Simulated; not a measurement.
# Er2Ni2Ho4, revPBE: a self-consistent calculation at fixed positions

Program: an electronic-structure code (development build), plane waves with its own PAW datasets. The cell is disordered. It was generated, and needn't be a real material.

## Input

Lengths are in Å, energies in eV and positions fractional. Keys for the starting density, mixing and convergence are left out.

```yaml
crystal:
  lattice:
    - [4.770695, -0.772177, 0.209279]
    - [0.344274, 7.096912, 0.239391]
    - [-0.252894, 1.503056, 6.228932]
  atoms:
    - { symbol: Er, position: [0.734149, 0.525864, 0.792279] }
    - { symbol: Er, position: [0.579322, 0.949749, 0.714469] }
    - { symbol: Ni, position: [0.26077, 0.967128, 0.185663] }
    - { symbol: Ni, position: [0.686121, 0.147106, 0.034196] }
    - { symbol: Ho, position: [0.741537, 0.789605, 0.322394] }
    - { symbol: Ho, position: [0.794783, 0.338542, 0.376629] }
    - { symbol: Ho, position: [0.259347, 0.607107, 0.069495] }
    - { symbol: Ho, position: [0.183417, 0.242556, 0.795774] }
kpoints:
  mp_grid: { grid: [4, 3, 3], shift: [0.0, 0.5, 0.5] }
magnetization:
  spin_polarized: false
scf:
  occupations: { method: fermi_dirac }
  lower_state_search: "off"
hamiltonian:
  pseudopotentials: { kind: paw }
  xc: revpbe
basis:
  ecutwfc: 420
```

## Result

- Free energy: -81173.5583 eV per cell, -10146.6948 eV per atom (its zero depends on the PAW datasets)
- Energy extrapolated to zero smearing: -81171.7550 eV per cell
- Valence electrons: 164
- k-points at the start of the run: 19
- Spin: not polarised

Electrons near each atom are the smooth valence density's integral over a sphere (radii in Å: Er 1.40, Ni 1.38, Ho 1.40). The spheres may overlap, only waves up to 11 Å⁻¹ are summed, and the values aren't ionic charges.

| Atom | Electrons |
|---|---|
| Er 1 | 20.23 |
| Er 2 | 20.11 |
| Ni 3 | 17.45 |
| Ni 4 | 17.62 |
| Ho 5 | 19.09 |
| Ho 6 | 19.02 |
| Ho 7 | 19.07 |
| Ho 8 | 19.07 |

Long-wave Fourier components of the smooth valence density, as its integral over the cell times exp(-iG·r), in electrons:

| h k l | d, Å | Re | Im |
|---|---|---|---|
| 0 1 0 | 6.818 | 6.87 | -5.47 |
| 0 0 1 | 6.184 | 24.5 | -0.77 |
| 0 1 1 | 5.330 | 17.9 | -11.8 |
| 1 0 0 | 4.808 | -15.3 | 26.4 |
| 1 -1 0 | 4.139 | -20.9 | 4.31 |
| 0 1 -1 | 4.078 | -16.5 | 4.05 |
| 1 0 -1 | 3.805 | -2.15 | -15.9 |
| 1 0 1 | 3.786 | -8.08 | -34.7 |
| 1 1 0 | 3.748 | -15.9 | -19.3 |
| 1 -1 -1 | 3.734 | -4.28 | -9.54 |
| 1 1 1 | 3.425 | 23.1 | -13.7 |
| 0 2 0 | 3.409 | 5.93 | 0.60 |
| 0 2 1 | 3.385 | 20.4 | -24.3 |
| 1 -1 1 | 3.205 | -18.6 | 18.0 |

This state isn't known to be the ground state.
